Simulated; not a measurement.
# F6KYCs2, r2SCAN: a self-consistent calculation at fixed positions

Program: an electronic-structure code (development build), plane waves with its own PAW datasets. The cell is strained, with displaced atoms. It was generated, and needn't be a real material.

## Input

Lengths are in Å, energies in eV and positions fractional. Keys for the starting density, mixing and convergence are left out.

```yaml
crystal:
  lattice:
    - [-0.024565, 4.817606, 4.831274]
    - [4.778657, -0.02782, 4.834529]
    - [4.704174, 4.746379, 0.046662]
  atoms:
    - { symbol: F, position: [0.769538, 0.229748, 0.223884] }
    - { symbol: F, position: [0.242335, 0.760971, 0.216831] }
    - { symbol: F, position: [0.244344, 0.773794, 0.755988] }
    - { symbol: F, position: [0.759434, 0.222127, 0.76888] }
    - { symbol: F, position: [0.226999, 0.228095, 0.770993] }
    - { symbol: F, position: [0.785057, 0.771814, 0.216048] }
    - { symbol: K, position: [0.50413, 0.500776, 0.503062] }
    - { symbol: "Y", position: [0.997713, 0.998588, 0.005663] }
    - { symbol: Cs, position: [0.24417, 0.249269, 0.249939] }
    - { symbol: Cs, position: [0.740318, 0.749083, 0.758394] }
kpoints:
  mp_grid: { grid: [3, 3, 4], shift: [0.5, 0.5, 0.5] }
magnetization:
  spin_polarized: false
scf:
  occupations: { method: fermi_dirac }
  lower_state_search: "off"
hamiltonian:
  pseudopotentials: { kind: paw }
  xc: r2scan
basis:
  ecutwfc: 500
```

## Result

- Free energy: -21651.0222 eV per cell, -2165.1022 eV per atom (its zero depends on the PAW datasets)
- Energy extrapolated to zero smearing: -21651.0222 eV per cell
- Valence electrons: 80
- k-points at the start of the run: 18
- Spin: not polarised

Electrons near each atom are the smooth valence density's integral over a sphere (radii in Å: F 0.96, K 1.40, Y 1.40, Cs 1.40). The spheres may overlap, only waves up to 11 Å⁻¹ are summed, and the values aren't ionic charges.

| Atom | Electrons |
|---|---|
| F 1 | 6.74 |
| F 2 | 6.73 |
| F 3 | 6.73 |
| F 4 | 6.72 |
| F 5 | 6.73 |
| F 6 | 6.74 |
| K 7 | 7.88 |
| Y 8 | 9.00 |
| Cs 9 | 6.67 |
| Cs 10 | 6.67 |

Long-wave Fourier components of the smooth valence density, as its integral over the cell times exp(-iG·r), in electrons:

| h k l | d, Å | Re | Im |
|---|---|---|---|
| 0 1 0 | 5.567 | 6.26 | 0.17 |
| 1 0 0 | 5.562 | 5.00 | 0.12 |
| 1 1 1 | 5.524 | 6.15 | 0.41 |
| 0 0 1 | 5.452 | 7.06 | 0.17 |
| 1 1 0 | 4.809 | 17.1 | -0.27 |
| 1 0 1 | 4.795 | 16.8 | -0.93 |
| 0 1 1 | 4.753 | 16.7 | 1.03 |
| 2 1 1 | 3.411 | 7.98 | -0.89 |
| 1 -1 0 | 3.411 | 7.70 | 0.85 |
| 1 2 1 | 3.398 | 8.05 | 1.64 |
| 0 1 -1 | 3.380 | 8.11 | 0.05 |
| 1 0 -1 | 3.363 | 7.94 | 2.32 |
| 1 1 2 | 3.341 | 7.82 | -2.51 |
| 2 0 1 | 2.911 | -0.06 | 0.12 |

This state isn't known to be the ground state.
